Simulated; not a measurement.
# Cs2Cl4Ag2, a composed functional: a self-consistent calculation at fixed positions

Program: an electronic-structure code (development build), plane waves with its own PAW datasets. The cell is strained, with displaced atoms. It was generated, and needn't be a real material.

## Input

Lengths are in Å, energies in eV and positions fractional. Keys for the starting density, mixing and convergence are left out.

```yaml
crystal:
  lattice:
    - [4.378875, 0.047868, -0.02711]
    - [2.084373, -9.710145, -0.069391]
    - [0.035239, -0.033067, -5.474809]
  atoms:
    - { symbol: Cs, position: [0.558137, 0.844876, 0.726141] }
    - { symbol: Cs, position: [0.445289, 0.146453, 0.263117] }
    - { symbol: Cl, position: [0.259529, 0.529963, 0.743898] }
    - { symbol: Cl, position: [0.763429, 0.437665, 0.272388] }
    - { symbol: Ag, position: [0.854072, 0.405483, 0.748809] }
    - { symbol: Ag, position: [0.220536, 0.613937, 0.248569] }
    - { symbol: Cl, position: [0.940667, 0.146983, 0.719881] }
    - { symbol: Cl, position: [0.092197, 0.870915, 0.269235] }
kpoints:
  mp_grid: { grid: [4, 2, 4], shift: [0.0, 0.5, 0.5] }
magnetization:
  spin_polarized: false
scf:
  occupations: { method: fermi_dirac }
  lower_state_search: "off"
hamiltonian:
  pseudopotentials: { kind: paw }
  xc: { exchange: { rpw86: 0.82, slater: 0.18 }, correlation: lyp }
basis:
  ecutwfc: 420
```

## Result

- Free energy: -30868.8369 eV per cell, -3858.6046 eV per atom (its zero depends on the PAW datasets)
- Energy extrapolated to zero smearing: -30868.8369 eV per cell
- Valence electrons: 84
- k-points at the start of the run: 16
- Spin: not polarised

Electrons near each atom are the smooth valence density's integral over a sphere (radii in Å: Cs 1.40, Cl 1.28, Ag 1.40). The spheres may overlap, only waves up to 11 Å⁻¹ are summed, and the values aren't ionic charges.

| Atom | Electrons |
|---|---|
| Cs 1 | 6.66 |
| Cs 2 | 6.67 |
| Cl 3 | 6.26 |
| Cl 4 | 6.20 |
| Ag 5 | 18.05 |
| Ag 6 | 17.89 |
| Cl 7 | 6.22 |
| Cl 8 | 6.22 |

Long-wave Fourier components of the smooth valence density, as its integral over the cell times exp(-iG·r), in electrons:

| h k l | d, Å | Re | Im |
|---|---|---|---|
| 0 1 0 | 9.732 | -23.6 | 0.18 |
| 0 0 1 | 5.474 | -4.22 | -0.06 |
| 0 2 0 | 4.866 | 11.8 | 0.80 |
| 0 1 1 | 4.796 | 14.6 | -1.86 |
| 0 1 -1 | 4.747 | -16.5 | 2.71 |
| 1 0 0 | 4.291 | 11.9 | -3.72 |
| 1 1 0 | 4.251 | 10.6 | -3.65 |
| 1 -1 0 | 3.666 | -27.6 | 4.76 |
| 0 2 1 | 3.659 | -21.7 | 2.41 |
| 0 2 -1 | 3.615 | 21.5 | -3.53 |
| 1 2 0 | 3.593 | -22.9 | 6.49 |
| 1 0 1 | 3.394 | -22.8 | 4.93 |
| 1 1 1 | 3.382 | 24.1 | -7.35 |
| 1 0 -1 | 3.361 | 21.9 | -6.34 |

This state isn't known to be the ground state.
